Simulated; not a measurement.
# Co2P2Tm, PBE: a self-consistent calculation at fixed positions

Program: an electronic-structure code (development build), plane waves with its own PAW datasets. The cell is a known structure type with other elements put in, at an estimated volume. It was generated, and needn't be a real material.

## Input

Lengths are in Å, energies in eV and positions fractional. Keys for the starting density, mixing and convergence are left out.

```yaml
crystal:
  lattice:
    - [0.0, 3.825547, 0.0]
    - [3.825547, 0.0, 0.0]
    - [1.912774, 1.912774, -4.658102]
  atoms:
    - { symbol: Co, position: [0.75, 0.25, 0.5] }
    - { symbol: Co, position: [0.25, 0.75, 0.5] }
    - { symbol: P, position: [0.375, 0.375, 0.25] }
    - { symbol: P, position: [0.625, 0.625, 0.75] }
    - { symbol: Tm, position: [0.0, 0.0, 0.0] }
kpoints:
  mp_grid: { grid: [5, 5, 4], shift: [0.5, 0.5, 0.5] }
magnetization:
  spin_polarized: false
scf:
  occupations: { method: cold, width: 0.0233 }
  lower_state_search: "off"
hamiltonian:
  pseudopotentials: { kind: paw }
  xc: pbe
basis:
  ecutwfc: 420
```

## Result

- Free energy: -24679.6762 eV per cell, -4935.9352 eV per atom (its zero depends on the PAW datasets)
- Energy extrapolated to zero smearing: -24679.6763 eV per cell
- Valence electrons: 67
- k-points at the start of the run: 30
- Spin: not polarised

Electrons near each atom are the smooth valence density's integral over a sphere (radii in Å: Co 1.39, P 1.39, Tm 1.40). The spheres may overlap, only waves up to 11 Å⁻¹ are summed, and the values aren't ionic charges.

| Atom | Electrons |
|---|---|
| Co 1 | 17.40 |
| Co 2 | 17.40 |
| P 3 | 5.14 |
| P 4 | 5.14 |
| Tm 5 | 21.07 |

Long-wave Fourier components of the smooth valence density, as its integral over the cell times exp(-iG·r), in electrons:

| h k l | d, Å | Re | Im |
|---|---|---|---|
| 0 0 1 | 4.658 | -10.5 | 0.00 |
| 0 1 0 | 3.539 | 13.9 | 0.00 |
| 0 1 1 | 3.539 | 13.9 | 0.00 |
| 1 0 0 | 3.539 | 13.9 | 0.00 |
| 1 0 1 | 3.539 | 13.9 | 0.00 |
| 1 1 1 | 2.705 | -6.39 | 0.00 |
| 1 -1 0 | 2.705 | -6.39 | 0.00 |
| 0 1 2 | 2.411 | 15.0 | 0.00 |
| 0 1 -1 | 2.411 | 15.0 | 0.00 |
| 1 0 2 | 2.411 | 15.0 | 0.00 |
| 1 0 -1 | 2.411 | 15.0 | 0.00 |
| 1 -1 1 | 2.339 | 35.0 | 0.00 |
| 1 -1 -1 | 2.339 | 35.0 | 0.00 |
| 1 1 0 | 2.339 | 35.0 | 0.00 |

This state isn't known to be the ground state.
